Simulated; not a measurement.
# Sr4Se4O12S, a composed functional: a self-consistent calculation at fixed positions

Program: an electronic-structure code (development build), plane waves with its own PAW datasets. The cell is a crystal's, with a point defect. It was generated, and needn't be a real material.

## Input

Lengths are in Å, energies in eV and positions fractional. Keys for the starting density, mixing and convergence are left out.

```yaml
crystal:
  lattice:
    - [6.826325, 0.032302, -0.014643]
    - [0.026917, 5.843075, 0.087394]
    - [-2.790205, 0.122591, 8.666863]
  atoms:
    - { symbol: Sr, position: [0.685958, 0.250427, 0.175698] }
    - { symbol: Sr, position: [0.708027, 0.254463, 0.66629] }
    - { symbol: Sr, position: [0.304193, 0.747685, 0.326477] }
    - { symbol: Sr, position: [0.29447, 0.756066, 0.843592] }
    - { symbol: Se, position: [0.168624, 0.25904, 0.03127] }
    - { symbol: Se, position: [0.158478, 0.271285, 0.53923] }
    - { symbol: Se, position: [0.842304, 0.746271, 0.468063] }
    - { symbol: Se, position: [0.836551, 0.762206, 0.968043] }
    - { symbol: O, position: [0.087957, 0.238875, 0.338506] }
    - { symbol: O, position: [0.107064, 0.257051, 0.83709] }
    - { symbol: O, position: [0.881341, 0.748778, 0.146808] }
    - { symbol: O, position: [0.898317, 0.757998, 0.660721] }
    - { symbol: O, position: [0.341718, 0.507299, 0.090034] }
    - { symbol: O, position: [0.333299, 0.495786, 0.584122] }
    - { symbol: O, position: [0.681575, 0.984472, 0.412417] }
    - { symbol: O, position: [0.679866, 0.981145, 0.916787] }
    - { symbol: O, position: [0.652571, 0.506949, 0.405904] }
    - { symbol: O, position: [0.67379, 0.515438, 0.91517] }
    - { symbol: O, position: [0.32029, 0.01708, 0.088597] }
    - { symbol: O, position: [0.329954, 0.015129, 0.58038] }
    - { symbol: S, position: [0.631758, 0.717461, 0.142356] }
kpoints:
  mp_grid: { grid: [3, 3, 2], shift: [0.0, 0.0, 0.5] }
magnetization:
  spin_polarized: false
scf:
  occupations: { method: fermi_dirac }
  lower_state_search: "off"
hamiltonian:
  pseudopotentials: { kind: paw }
  xc: { exchange: { pbe: 0.12, rpbe: 0.88 }, correlation: lyp }
basis:
  ecutwfc: 420
```

## Result

- Free energy: -43838.4475 eV per cell, -2087.5451 eV per atom (its zero depends on the PAW datasets)
- Energy extrapolated to zero smearing: -43838.4471 eV per cell
- Valence electrons: 182
- k-points at the start of the run: 9
- Spin: not polarised

Electrons near each atom are the smooth valence density's integral over a sphere (radii in Å: Sr 1.40, Se 1.40, O 0.95, S 1.32). The spheres may overlap, only waves up to 11 Å⁻¹ are summed, and the values aren't ionic charges.

| Atom | Electrons |
|---|---|
| Sr 1 | 8.04 |
| Sr 2 | 7.94 |
| Sr 3 | 7.95 |
| Sr 4 | 7.96 |
| Se 5 | 16.43 |
| Se 6 | 16.09 |
| Se 7 | 16.36 |
| Se 8 | 17.52 |
| O 9 | 5.68 |
| O 10 | 5.75 |
| O 11 | 6.08 |
| O 12 | 5.76 |
| O 13 | 5.67 |
| O 14 | 5.69 |
| O 15 | 5.74 |
| O 16 | 5.85 |
| O 17 | 5.64 |
| O 18 | 5.67 |
| O 19 | 5.75 |
| O 20 | 5.62 |
| S 21 | 5.95 |

Long-wave Fourier components of the smooth valence density, as its integral over the cell times exp(-iG·r), in electrons:

| h k l | d, Å | Re | Im |
|---|---|---|---|
| 0 0 1 | 8.658 | 4.20 | -4.78 |
| 1 0 0 | 6.493 | 12.4 | 4.29 |
| 1 0 -1 | 6.192 | -6.62 | -3.93 |
| 0 1 0 | 5.841 | -2.72 | 5.69 |
| 0 1 1 | 4.912 | 5.05 | 5.14 |
| 0 1 -1 | 4.775 | -2.37 | 3.76 |
| 1 0 1 | 4.562 | 0.23 | 6.40 |
| 1 1 0 | 4.382 | -35.1 | -1.25 |
| 0 0 2 | 4.329 | 43.4 | -4.50 |
| 1 -1 0 | 4.303 | 38.4 | 4.87 |
| 1 0 -2 | 4.260 | 28.1 | -4.00 |
| 1 -1 -1 | 4.258 | 3.20 | 3.09 |
| 1 1 -1 | 4.239 | 0.96 | -1.67 |
| 1 1 1 | 3.647 | -4.80 | -2.24 |

This state isn't known to be the ground state.
